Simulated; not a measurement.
# Ge2O4, BLYP: a self-consistent calculation at fixed positions

Program: an electronic-structure code (development build), plane waves with its own PAW datasets. The cell matches entry 9007532 of the Crystallography Open Database, at 1.026 times its volume per atom.

## Input

Lengths are in Å, energies in eV and positions fractional. Keys for the starting density, mixing and convergence are left out.

```yaml
crystal:
  lattice:
    - [4.435778, 0.0, 0.0]
    - [0.0, 4.435778, 0.0]
    - [0.0, 0.0, 2.887417]
  atoms:
    - { symbol: Ge, position: [0.0, 0.0, 0.0] }
    - { symbol: Ge, position: [0.5, 0.5, 0.5] }
    - { symbol: O, position: [0.3059, 0.3059, 0.0] }
    - { symbol: O, position: [0.1941, 0.8059, 0.5] }
    - { symbol: O, position: [0.6941, 0.6941, 0.0] }
    - { symbol: O, position: [0.8059, 0.1941, 0.5] }
kpoints:
  mp_grid: { grid: [4, 4, 6], shift: [0.5, 0.5, 0.0] }
magnetization:
  spin_polarized: false
scf:
  occupations: { method: gaussian, width: 0.0459 }
  lower_state_search: "off"
hamiltonian:
  pseudopotentials: { kind: paw }
  xc: blyp
basis:
  ecutwfc: 420
```

## Result

- Free energy: -10886.8494 eV per cell, -1814.4749 eV per atom (its zero depends on the PAW datasets)
- Energy extrapolated to zero smearing: -10886.8494 eV per cell
- Valence electrons: 52
- k-points at the start of the run: 12
- Spin: not polarised

Electrons near each atom are the smooth valence density's integral over a sphere (radii in Å: Ge 1.40, O 0.95). The spheres may overlap, only waves up to 11 Å⁻¹ are summed, and the values aren't ionic charges.

| Atom | Electrons |
|---|---|
| Ge 1 | 14.36 |
| Ge 2 | 14.36 |
| O 3 | 5.84 |
| O 4 | 5.84 |
| O 5 | 5.84 |
| O 6 | 5.84 |

Long-wave Fourier components of the smooth valence density, as its integral over the cell times exp(-iG·r), in electrons:

| h k l | d, Å | Re | Im |
|---|---|---|---|
| 1 1 0 | 3.137 | 21.5 | 0.00 |
| 1 -1 0 | 3.137 | 21.5 | 0.00 |
| 0 1 1 | 2.420 | 11.5 | 0.00 |
| 0 1 -1 | 2.420 | 11.5 | 0.00 |
| 1 0 1 | 2.420 | 11.5 | 0.00 |
| 1 0 -1 | 2.420 | 11.5 | 0.00 |
| 0 2 0 | 2.218 | 5.32 | 0.00 |
| 2 0 0 | 2.218 | 5.32 | 0.00 |
| 1 1 1 | 2.124 | -11.8 | 0.00 |
| 1 1 -1 | 2.124 | -11.8 | 0.00 |
| 1 -1 1 | 2.124 | 11.8 | 0.00 |
| 1 -1 -1 | 2.124 | 11.8 | 0.00 |
| 1 2 0 | 1.984 | 7.42 | 0.00 |
| 1 -2 0 | 1.984 | -7.42 | 0.00 |

This state isn't known to be the ground state.
